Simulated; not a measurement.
# In2Fe2O6, PBE with on-site exact exchange: a self-consistent calculation at fixed positions

Program: an electronic-structure code (development build), plane waves with its own PAW datasets. The cell is a known structure type with other elements put in, at an estimated volume, with no exact symmetry. It was generated, and needn't be a real material.

## Input

Lengths are in Å, energies in eV and positions fractional. Keys for the starting density, mixing and convergence are left out.

```yaml
crystal:
  lattice:
    - [5.39459715, 0.0, 0.0]
    - [-4.801e-05, 3.19167184, -4.41133541]
    - [-2.69720206, 1.53881826, 4.41133541]
  atoms:
    - { symbol: In, position: [0.0863, 0.54186, 0.73753] }
    - { symbol: In, position: [0.5868, 0.0422, 0.7379] }
    - { symbol: Fe, position: [0.3075, 0.2047, 0.1768] }
    - { symbol: Fe, position: [0.8055, 0.7033, 0.179] }
    - { symbol: O, position: [0.016, 0.408, 0.206] }
    - { symbol: O, position: [0.464, 0.393, 0.041] }
    - { symbol: O, position: [0.529, 0.903, 0.064] }
    - { symbol: O, position: [0.633, 0.4, 0.663] }
    - { symbol: O, position: [0.984, 0.888, 0.652] }
    - { symbol: O, position: [0.116, 0.885, 0.204] }
kpoints:
  mp_grid: { grid: [4, 4, 5], shift: [0.5, 0.0, 0.0] }
magnetization:
  spin_polarized: true
scf:
  occupations: { method: fermi_dirac, width: 0.0607 }
hamiltonian:
  pseudopotentials: { kind: paw }
  xc: pbe
  hubbard:
    projectors: all-electron-ortho-atomic
    sites: [{ species: Fe, l: d, exx: { coeff: 0.15 } }]
basis:
  ecutwfc: 420
```

## Result

- Free energy: -23549.3068 eV per cell, -2354.9307 eV per atom (its zero depends on the PAW datasets)
- Energy extrapolated to zero smearing: -23549.3061 eV per cell
- Valence electrons: 94
- k-points at the start of the run: 40
- Spin: collinear
- Total spin moment of the cell: about 0.0 μB

Electrons near each atom are the smooth valence density's integral over a sphere (radii in Å: In 1.40, Fe 1.40, O 0.95). The spheres may overlap, only waves up to 11 Å⁻¹ are summed, and the values aren't ionic charges. The spin moments are the program's own, from other spheres that don't overlap.

| Atom | Electrons | Spin moment, μB |
|---|---|---|
| In 1 | 11.42 | 0.00 |
| In 2 | 11.38 | 0.00 |
| Fe 3 | 16.02 | 3.72 |
| Fe 4 | 16.53 | -3.65 |
| O 5 | 5.71 | 0.04 |
| O 6 | 5.72 | 0.04 |
| O 7 | 5.71 | -0.04 |
| O 8 | 5.71 | 0.04 |
| O 9 | 5.73 | -0.04 |
| O 10 | 5.71 | -0.04 |

Long-wave Fourier components of the smooth valence density, as its integral over the cell times exp(-iG·r), in electrons:

| h k l | d, Å | Re | Im |
|---|---|---|---|
| 0 1 0 | 4.466 | -0.63 | 0.61 |
| 1 0 0 | 4.412 | 0.44 | 0.25 |
| 1 0 -1 | 4.412 | -1.06 | 0.23 |
| 0 1 -1 | 4.411 | -1.03 | -0.29 |
| 0 0 1 | 3.833 | 16.5 | -9.29 |
| 1 -1 0 | 3.832 | 5.26 | -18.5 |
| 1 1 -1 | 3.832 | -0.01 | -18.4 |
| 1 1 0 | 2.723 | -24.3 | 13.2 |
| 1 -1 -1 | 2.723 | 16.8 | 20.6 |
| 0 2 -1 | 2.722 | -6.96 | -25.6 |
| 1 -1 1 | 2.697 | -4.00 | -23.8 |
| 1 1 -2 | 2.697 | 14.6 | -20.6 |
| 2 0 -1 | 2.697 | -23.4 | -9.14 |
| 0 1 1 | 2.325 | 0.46 | -0.80 |

This state isn't known to be the ground state.
